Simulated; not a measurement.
# BAs, PBE0: a self-consistent calculation at fixed positions

Program: an electronic-structure code (development build), plane waves with its own PAW datasets. The cell is a known structure type with other elements put in, then strained and with its atoms displaced. It was generated, and needn't be a real material.

## Input

Lengths are in Å, energies in eV and positions fractional. Keys for the starting density, mixing and convergence are left out.

```yaml
crystal:
  lattice:
    - [-0.0012, 2.402931, 2.412019]
    - [2.410911, -0.003, 2.41382]
    - [2.405414, 2.399234, 0.002497]
  atoms:
    - { symbol: B, position: [0.99354, 0.953835, 0.015424] }
    - { symbol: As, position: [0.197829, 0.257416, 0.222587] }
kpoints:
  mp_grid: { grid: [4, 4, 4], shift: [0, 0, 0] }
magnetization:
  spin_polarized: false
scf:
  occupations: { method: fermi_dirac }
hamiltonian:
  pseudopotentials: { kind: paw }
  xc: pbe0
basis:
  ecutwfc: 420
```

## Result

The hybrid ran on the mesh above. Its free energy and density were then corrected to a 6×6×6 mesh, by adding the change that a PBE run showed between the two meshes.

- Free energy: -5013.1124 eV per cell, -2506.5562 eV per atom (its zero depends on the PAW datasets)
- Valence electrons: 18
- k-points at the start of the run: 36
- Spin: not polarised

Electrons near each atom are the smooth valence density's integral over a sphere (radii in Å: B 1.15, As 1.40). The spheres may overlap, only waves up to 11 Å⁻¹ are summed, and the values aren't ionic charges.

| Atom | Electrons |
|---|---|
| B 1 | 3.04 |
| As 2 | 14.56 |

Long-wave Fourier components of the smooth valence density, as its integral over the cell times exp(-iG·r), in electrons:

| h k l | d, Å | Re | Im |
|---|---|---|---|
| 0 1 0 | 2.784 | 0.81 | -9.20 |
| 1 0 0 | 2.781 | 4.31 | -8.98 |
| 1 1 1 | 2.780 | -2.93 | 8.90 |
| 0 0 1 | 2.776 | 2.87 | -9.50 |
| 1 1 0 | 2.412 | -7.37 | -2.08 |
| 0 1 1 | 2.409 | -7.60 | -0.90 |
| 1 0 1 | 2.403 | -6.60 | -4.12 |
| 1 2 1 | 1.706 | 5.59 | 2.43 |
| 1 -1 0 | 1.703 | 5.73 | 2.13 |
| 1 0 -1 | 1.703 | 6.15 | 0.96 |
| 2 1 1 | 1.702 | 4.43 | 4.25 |
| 0 1 -1 | 1.702 | 5.98 | -1.22 |
| 1 1 2 | 1.699 | 5.01 | 3.51 |
| 1 2 0 | 1.455 | -1.19 | 4.66 |

This state isn't known to be the ground state.
